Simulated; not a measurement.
# Ga12Nb4, PBE: a self-consistent calculation at fixed positions

Program: an electronic-structure code (development build), plane waves with its own PAW datasets. The cell is a slab in vacuum. It was generated, and needn't be a real material.

## Input

Lengths are in Å, energies in eV and positions fractional. Keys for the starting density, mixing and convergence are left out.

```yaml
crystal:
  lattice:
    - [3.58612, 0.0, 0.0]
    - [0.130873, -3.852647, 0.0]
    - [0.0, 0.0, 24.219931]
  atoms:
    - { symbol: Ga, position: [0.673417, 0.597986, 0.043568] }
    - { symbol: Ga, position: [0.08451, 0.195511, 0.221454] }
    - { symbol: Ga, position: [0.71554, 0.570618, 0.395759] }
    - { symbol: Ga, position: [0.268202, 0.064305, 0.573629] }
    - { symbol: Nb, position: [0.053401, 0.111514, 0.043898] }
    - { symbol: Nb, position: [0.637006, 0.579882, 0.234572] }
    - { symbol: Nb, position: [0.189391, 0.088508, 0.400294] }
    - { symbol: Nb, position: [0.718054, 0.57266, 0.564593] }
    - { symbol: Ga, position: [0.700577, 0.021309, 0.133375] }
    - { symbol: Ga, position: [0.175572, 0.641226, 0.305157] }
    - { symbol: Ga, position: [0.694625, 0.138647, 0.48017] }
    - { symbol: Ga, position: [0.20944, 0.537982, 0.657773] }
    - { symbol: Ga, position: [0.227023, 0.633143, 0.130696] }
    - { symbol: Ga, position: [0.605349, 0.048089, 0.303512] }
    - { symbol: Ga, position: [0.208575, 0.634845, 0.47909] }
    - { symbol: Ga, position: [0.697271, 0.155376, 0.65947] }
kpoints:
  mp_grid: { grid: [5, 5, 1], shift: [0.0, 0.0, 0.0] }
magnetization:
  spin_polarized: false
scf:
  occupations: { method: fermi_dirac }
  lower_state_search: "off"
hamiltonian:
  pseudopotentials: { kind: paw }
  xc: pbe
basis:
  ecutwfc: 420
```

## Result

- Free energy: -63600.0072 eV per cell, -3975.0004 eV per atom (its zero depends on the PAW datasets)
- Energy extrapolated to zero smearing: -63599.9091 eV per cell
- Valence electrons: 208
- k-points at the start of the run: 13
- Spin: not polarised

Electrons near each atom are the smooth valence density's integral over a sphere (radii in Å: Ga 1.40, Nb 1.40). The spheres may overlap, only waves up to 11 Å⁻¹ are summed, and the values aren't ionic charges.

| Atom | Electrons |
|---|---|
| Ga 1 | 12.54 |
| Ga 2 | 12.72 |
| Ga 3 | 12.47 |
| Ga 4 | 12.46 |
| Nb 5 | 11.49 |
| Nb 6 | 11.97 |
| Nb 7 | 11.66 |
| Nb 8 | 11.56 |
| Ga 9 | 12.43 |
| Ga 10 | 12.73 |
| Ga 11 | 12.55 |
| Ga 12 | 12.24 |
| Ga 13 | 12.33 |
| Ga 14 | 12.66 |
| Ga 15 | 12.53 |
| Ga 16 | 12.22 |

Long-wave Fourier components of the smooth valence density, as its integral over the cell times exp(-iG·r), in electrons:

| h k l | d, Å | Re | Im |
|---|---|---|---|
| 0 0 1 | 24.220 | -46.5 | -62.0 |
| 0 0 2 | 12.110 | 12.9 | -40.9 |
| 0 0 3 | 8.073 | 11.6 | -2.91 |
| 0 0 4 | 6.055 | -6.82 | -8.08 |
| 0 0 5 | 4.844 | -7.39 | -30.8 |
| 0 0 6 | 4.037 | 4.74 | 3.89 |
| 0 1 0 | 3.853 | -4.11 | -0.57 |
| 0 1 1 | 3.805 | 11.0 | 3.50 |
| 0 1 -1 | 3.805 | -7.59 | 7.35 |
| 0 1 2 | 3.671 | -4.46 | 3.17 |
| 0 1 -2 | 3.671 | 6.21 | 3.95 |
| 1 0 0 | 3.584 | -2.23 | 4.03 |
| 1 0 1 | 3.545 | 9.71 | 5.03 |
| 1 0 -1 | 3.545 | 3.79 | 8.51 |

This state isn't known to be the ground state.
